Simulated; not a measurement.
# AlSiC, a composed functional: a self-consistent calculation at fixed positions

Program: an electronic-structure code (development build), plane waves with its own PAW datasets. The cell is a known structure type with other elements put in, then strained and with its atoms displaced. It was generated, and needn't be a real material.

## Input

Lengths are in Å, energies in eV and positions fractional. Keys for the starting density, mixing and convergence are left out.

```yaml
crystal:
  lattice:
    - [0.046308, 2.465088, 2.380143]
    - [2.387541, -0.016187, 2.442638]
    - [2.345904, 2.485947, 0.02545]
  atoms:
    - { symbol: Al, position: [0.338902, 0.208018, 0.266065] }
    - { symbol: Si, position: [0.005721, 0.102971, 0.984364] }
    - { symbol: C, position: [0.627792, 0.804456, 0.743984] }
kpoints:
  mp_grid: { grid: [4, 4, 4], shift: [0, 0, 0] }
magnetization:
  spin_polarized: false
scf:
  occupations: { method: fermi_dirac, width: 0.0439 }
hamiltonian:
  pseudopotentials: { kind: paw }
  xc: { exchange: pbesol, correlation: pbesol, exx: { coeff: 0.345 } }
basis:
  ecutwfc: 420
```

## Result

The hybrid ran on the mesh above. Its free energy and density were then corrected to a 7×6×6 mesh, by adding the change that a PBEsol run showed between the two meshes.

- Free energy: -1397.1953 eV per cell, -465.7318 eV per atom (its zero depends on the PAW datasets)
- Valence electrons: 11
- k-points at the start of the run: 36
- Spin: not polarised

Electrons near each atom are the smooth valence density's integral over a sphere (radii in Å: Al 1.40, Si 1.40, C 1.06). The spheres may overlap, only waves up to 11 Å⁻¹ are summed, and the values aren't ionic charges.

| Atom | Electrons |
|---|---|
| Al 1 | 3.97 |
| Si 2 | 5.27 |
| C 3 | 4.09 |

Long-wave Fourier components of the smooth valence density, as its integral over the cell times exp(-iG·r), in electrons:

| h k l | d, Å | Re | Im |
|---|---|---|---|
| 0 1 0 | 2.826 | 1.70 | 0.96 |
| 1 1 1 | 2.802 | 1.88 | -2.05 |
| 0 0 1 | 2.758 | 0.81 | 1.85 |
| 1 0 0 | 2.728 | -0.81 | 1.24 |
| 1 0 1 | 2.483 | -0.77 | -1.21 |
| 1 1 0 | 2.397 | -1.35 | -1.05 |
| 0 1 1 | 2.342 | -1.36 | 0.24 |
| 0 1 -1 | 1.738 | 0.58 | -0.33 |
| 2 1 1 | 1.712 | -0.22 | 1.02 |
| 1 2 1 | 1.707 | 0.65 | 0.23 |
| 1 1 2 | 1.706 | 0.33 | 0.58 |
| 1 -1 0 | 1.702 | 0.00 | 0.76 |
| 1 0 -1 | 1.645 | -0.01 | 0.58 |
| 1 -1 1 | 1.495 | -0.35 | 0.10 |

This state isn't known to be the ground state.
